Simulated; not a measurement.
# Tm2Fe2Sb4, a composed functional: a self-consistent calculation at fixed positions

Program: an electronic-structure code (development build), plane waves with its own PAW datasets. The cell is a known structure type with other elements put in, then strained and with its atoms displaced. It was generated, and needn't be a real material.

## Input

Lengths are in Å, energies in eV and positions fractional. Keys for the starting density, mixing and convergence are left out.

```yaml
crystal:
  lattice:
    - [4.51149, -0.03454, 0.062218]
    - [2.327405, -9.390967, -0.009992]
    - [-0.061056, -0.019441, -4.387504]
  atoms:
    - { symbol: Tm, position: [0.070739, 0.777296, 0.778997] }
    - { symbol: Tm, position: [0.896338, 0.215206, 0.247685] }
    - { symbol: Fe, position: [0.75663, 0.475898, 0.73872] }
    - { symbol: Fe, position: [0.303548, 0.461425, 0.220388] }
    - { symbol: Sb, position: [0.522269, 0.064197, 0.746791] }
    - { symbol: Sb, position: [0.526065, 0.905247, 0.230086] }
    - { symbol: Sb, position: [0.304579, 0.362401, 0.785254] }
    - { symbol: Sb, position: [0.639213, 0.644644, 0.258666] }
kpoints:
  mp_grid: { grid: [4, 2, 4], shift: [0.0, 0.5, 0.0] }
magnetization:
  spin_polarized: false
scf:
  occupations: { method: fermi_dirac }
  lower_state_search: "off"
hamiltonian:
  pseudopotentials: { kind: paw }
  xc:
    exchange: { pbe: { weight: 1.0, kappa: 1.008, mu: 0.1561 } }
    correlation: lda
basis:
  ecutwfc: 420
```

## Result

- Free energy: -60741.8971 eV per cell, -7592.7371 eV per atom (its zero depends on the PAW datasets)
- Energy extrapolated to zero smearing: -60741.4726 eV per cell
- Valence electrons: 138
- k-points at the start of the run: 16
- Spin: not polarised

Electrons near each atom are the smooth valence density's integral over a sphere (radii in Å: Tm 1.40, Fe 1.40, Sb 1.40). The spheres may overlap, only waves up to 11 Å⁻¹ are summed, and the values aren't ionic charges.

| Atom | Electrons |
|---|---|
| Tm 1 | 20.87 |
| Tm 2 | 20.85 |
| Fe 3 | 15.68 |
| Fe 4 | 15.95 |
| Sb 5 | 13.38 |
| Sb 6 | 13.52 |
| Sb 7 | 13.64 |
| Sb 8 | 13.39 |

Long-wave Fourier components of the smooth valence density, as its integral over the cell times exp(-iG·r), in electrons:

| h k l | d, Å | Re | Im |
|---|---|---|---|
| 0 1 0 | 9.373 | -15.0 | -3.10 |
| 0 2 0 | 4.686 | -2.12 | 11.6 |
| 1 1 0 | 4.400 | -0.29 | 3.14 |
| 0 0 1 | 4.386 | 8.36 | -0.28 |
| 1 0 0 | 4.369 | -5.76 | 5.55 |
| 0 1 1 | 3.987 | -10.5 | 0.72 |
| 0 1 -1 | 3.959 | 8.32 | 1.52 |
| 1 2 0 | 3.684 | -13.8 | -1.29 |
| 1 -1 0 | 3.630 | -4.97 | 5.57 |
| 0 2 1 | 3.217 | -14.8 | 10.1 |
| 0 2 -1 | 3.188 | 11.2 | 0.88 |
| 1 1 -1 | 3.146 | 25.9 | 12.1 |
| 1 0 -1 | 3.142 | -8.90 | -14.9 |
| 0 3 0 | 3.124 | -19.4 | -15.0 |

This state isn't known to be the ground state.
